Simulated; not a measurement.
# Rh4La2, PBE: a self-consistent calculation at fixed positions

Program: an electronic-structure code (development build), plane waves with its own PAW datasets. The cell is a slab in vacuum. It was generated, and needn't be a real material.

## Input

Lengths are in Å, energies in eV and positions fractional. Keys for the starting density, mixing and convergence are left out.

```yaml
crystal:
  lattice:
    - [5.537544, 0.0, 0.0]
    - [2.693114, 4.668449, 0.0]
    - [0.0, 0.0, 16.082731]
  atoms:
    - { symbol: Rh, position: [0.693175, 0.723355, 0.048268] }
    - { symbol: Rh, position: [0.693012, 0.20662, 0.058887] }
    - { symbol: Rh, position: [0.177204, 0.708467, 0.049911] }
    - { symbol: Rh, position: [0.842987, 0.887099, 0.190426] }
    - { symbol: La, position: [0.196892, 0.207831, 0.16092] }
    - { symbol: La, position: [0.494038, 0.548844, 0.225449] }
kpoints:
  mp_grid: { grid: [4, 4, 1], shift: [0.5, 0.0, 0.0] }
magnetization:
  spin_polarized: false
scf:
  occupations: { method: fermi_dirac }
  lower_state_search: "off"
hamiltonian:
  pseudopotentials: { kind: paw }
  xc: pbe
basis:
  ecutwfc: 420
```

## Result

- Free energy: -38109.5898 eV per cell, -6351.5983 eV per atom (its zero depends on the PAW datasets)
- Energy extrapolated to zero smearing: -38109.4246 eV per cell
- Valence electrons: 90
- k-points at the start of the run: 8
- Spin: not polarised

Electrons near each atom are the smooth valence density's integral over a sphere (radii in Å: Rh 1.40, La 1.40). The spheres may overlap, only waves up to 11 Å⁻¹ are summed, and the values aren't ionic charges.

| Atom | Electrons |
|---|---|
| Rh 1 | 16.04 |
| Rh 2 | 16.13 |
| Rh 3 | 16.04 |
| Rh 4 | 16.16 |
| La 5 | 8.28 |
| La 6 | 8.27 |

Long-wave Fourier components of the smooth valence density, as the integral over the cell of the density times exp(-iG·r), in electrons:

| h k l | d, Å | Re | Im |
|---|---|---|---|
| 0 0 1 | 16.083 | 60.8 | -51.0 |
| 0 0 2 | 8.041 | 13.0 | -51.2 |
| 0 0 3 | 5.361 | -0.55 | -24.0 |
| 1 0 0 | 4.797 | -0.48 | 18.5 |
| 1 1 0 | 4.729 | 8.79 | 18.6 |
| 0 1 0 | 4.668 | 3.82 | 18.2 |
| 1 0 1 | 4.597 | 9.40 | 12.2 |
| 1 0 -1 | 4.597 | -10.3 | 14.3 |
| 1 1 1 | 4.537 | 17.8 | 8.50 |
| 1 1 -1 | 4.537 | -5.26 | 15.9 |
| 0 1 1 | 4.483 | 9.83 | 8.66 |
| 0 1 -1 | 4.483 | -6.70 | 17.8 |
| 1 0 2 | 4.119 | 7.66 | 1.76 |
| 1 0 -2 | 4.119 | -13.4 | 6.58 |

This state isn't known to be the ground state.
